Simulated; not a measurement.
# Eu2Ge2Se8Cd2, a composed functional: a self-consistent calculation at fixed positions

Program: an electronic-structure code (development build), plane waves with its own PAW datasets. The cell is strained, with displaced atoms. It was generated, and needn't be a real material.

## Input

Lengths are in Å, energies in eV and positions fractional. Keys for the starting density, mixing and convergence are left out.

```yaml
crystal:
  lattice:
    - [-10.555712, 0.033298, 0.004735]
    - [0.014986, -5.171037, 3.229757]
    - [-0.017925, 5.200962, 3.277408]
  atoms:
    - { symbol: Eu, position: [0.498218, 0.654179, 0.6491] }
    - { symbol: Eu, position: [0.002894, 0.670299, 0.640388] }
    - { symbol: Ge, position: [0.256545, 0.954618, 0.382382] }
    - { symbol: Ge, position: [0.746168, 0.387006, 0.91796] }
    - { symbol: Se, position: [0.25076, 0.330175, 0.481719] }
    - { symbol: Se, position: [0.740121, 0.457826, 0.356367] }
    - { symbol: Se, position: [0.443857, 0.70758, 0.152468] }
    - { symbol: Se, position: [0.576738, 0.180374, 0.710435] }
    - { symbol: Se, position: [0.088016, 0.694387, 0.154479] }
    - { symbol: Se, position: [0.915611, 0.170453, 0.697792] }
    - { symbol: Se, position: [0.745343, 0.749034, 0.944152] }
    - { symbol: Se, position: [0.248103, 0.955559, 0.760507] }
    - { symbol: Cd, position: [0.260514, 0.359855, 0.039797] }
    - { symbol: Cd, position: [0.738859, 0.05031, 0.38477] }
kpoints:
  mp_grid: { grid: [2, 4, 3], shift: [0.0, 0.0, 0.5] }
magnetization:
  spin_polarized: false
scf:
  occupations: { method: fermi_dirac }
  lower_state_search: "off"
hamiltonian:
  pseudopotentials: { kind: paw }
  xc:
    exchange: { pbe: { weight: 1.0, kappa: 0.857, mu: 0.1858 } }
    correlation: pbesol
basis:
  ecutwfc: 420
```

## Result

- Free energy: -86189.6432 eV per cell, -6156.4031 eV per atom (its zero depends on the PAW datasets)
- Energy extrapolated to zero smearing: -86188.7007 eV per cell
- Valence electrons: 230
- k-points at the start of the run: 14
- Spin: not polarised

Electrons near each atom are the smooth valence density's integral over a sphere (radii in Å: Eu 1.40, Ge 1.40, Se 1.40, Cd 1.40). The spheres may overlap, only waves up to 11 Å⁻¹ are summed, and the values aren't ionic charges.

| Atom | Electrons |
|---|---|
| Eu 1 | 14.74 |
| Eu 2 | 14.70 |
| Ge 3 | 13.42 |
| Ge 4 | 13.53 |
| Se 5 | 15.31 |
| Se 6 | 15.10 |
| Se 7 | 15.03 |
| Se 8 | 15.25 |
| Se 9 | 15.09 |
| Se 10 | 15.18 |
| Se 11 | 15.32 |
| Se 12 | 15.30 |
| Cd 13 | 18.90 |
| Cd 14 | 18.97 |

Long-wave Fourier components of the smooth valence density, as the integral over the cell of the density times exp(-iG·r), in electrons:

| h k l | d, Å | Re | Im |
|---|---|---|---|
| 1 0 0 | 10.556 | -6.51 | 1.05 |
| 0 0 1 | 5.535 | -12.1 | 13.8 |
| 0 1 0 | 5.489 | -9.32 | 3.80 |
| 2 0 0 | 5.278 | -55.1 | -5.37 |
| 0 1 -1 | 5.186 | -37.1 | 5.48 |
| 1 0 1 | 4.910 | -12.9 | -1.52 |
| 1 0 -1 | 4.894 | 8.74 | -5.16 |
| 1 -1 0 | 4.875 | -6.97 | -4.42 |
| 1 1 0 | 4.865 | 9.82 | -2.32 |
| 1 -1 1 | 4.666 | 24.4 | 2.21 |
| 1 1 -1 | 4.643 | -20.8 | -4.69 |
| 2 0 1 | 3.828 | -10.0 | 28.9 |
| 2 0 -1 | 3.812 | -2.92 | -28.6 |
| 2 -1 0 | 3.809 | -15.3 | -39.3 |

This state isn't known to be the ground state. Spin polarisation was switched off, and a magnetic state may lie much lower.
